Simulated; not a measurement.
# PrHg, a composed functional: a self-consistent calculation at fixed positions

Program: an electronic-structure code (development build), plane waves with its own PAW datasets. The cell matches entry 1523854 of the Crystallography Open Database, at 1.017 times its volume per atom.

## Input

Lengths are in Å, energies in eV and positions fractional. Keys for the starting density, mixing and convergence are left out.

```yaml
crystal:
  lattice:
    - [3.820654, 0.0, 0.0]
    - [0.0, 3.820654, 0.0]
    - [0.0, 0.0, 3.820654]
  atoms:
    - { symbol: Pr, position: [0.5, 0.5, 0.5] }
    - { symbol: Hg, position: [0.0, 0.0, 0.0] }
kpoints:
  mp_grid: { grid: [3, 3, 3], shift: [0, 0, 0] }
magnetization:
  spin_polarized: false
scf:
  occupations: { method: fermi_dirac }
hamiltonian:
  pseudopotentials: { kind: paw }
  xc:
    exchange: pbe
    correlation: pbe
    exx: { coeff: 0.267, omega: 0.17 }
basis:
  ecutwfc: 420
```

## Result

The hybrid ran on the mesh above. Its free energy and density were then corrected to a 5×5×5 mesh, by adding the change that a PBE run showed between the two meshes.

- Free energy: -20754.3166 eV per cell, -10377.1583 eV per atom (its zero depends on the PAW datasets)
- Valence electrons: 33
- k-points at the start of the run: 4
- Spin: not polarised

Electrons near each atom are the smooth valence density's integral over a sphere (radii in Å: Pr 1.40, Hg 1.40). The spheres may overlap, only waves up to 11 Å⁻¹ are summed, and the values aren't ionic charges.

| Atom | Electrons |
|---|---|
| Pr 1 | 10.32 |
| Hg 2 | 18.67 |

Long-wave Fourier components of the smooth valence density, as its integral over the cell times exp(-iG·r), in electrons:

| h k l | d, Å | Re | Im |
|---|---|---|---|
| 0 0 1 | 3.821 | 7.48 | 0.00 |
| 0 1 0 | 3.821 | 7.48 | 0.00 |
| 1 0 0 | 3.821 | 7.48 | 0.00 |
| 0 1 1 | 2.702 | 16.0 | 0.00 |
| 0 1 -1 | 2.702 | 16.0 | 0.00 |
| 1 0 1 | 2.702 | 16.0 | 0.00 |
| 1 0 -1 | 2.702 | 16.0 | 0.00 |
| 1 1 0 | 2.702 | 16.0 | 0.00 |
| 1 -1 0 | 2.702 | 16.0 | 0.00 |
| 1 1 1 | 2.206 | 5.65 | 0.00 |
| 1 1 -1 | 2.206 | 5.65 | 0.00 |
| 1 -1 1 | 2.206 | 5.65 | 0.00 |
| 1 -1 -1 | 2.206 | 5.65 | 0.00 |
| 0 0 2 | 1.910 | 9.18 | 0.00 |

A later search on this cell and these settings reached a lower state, so the state above isn't the ground state.
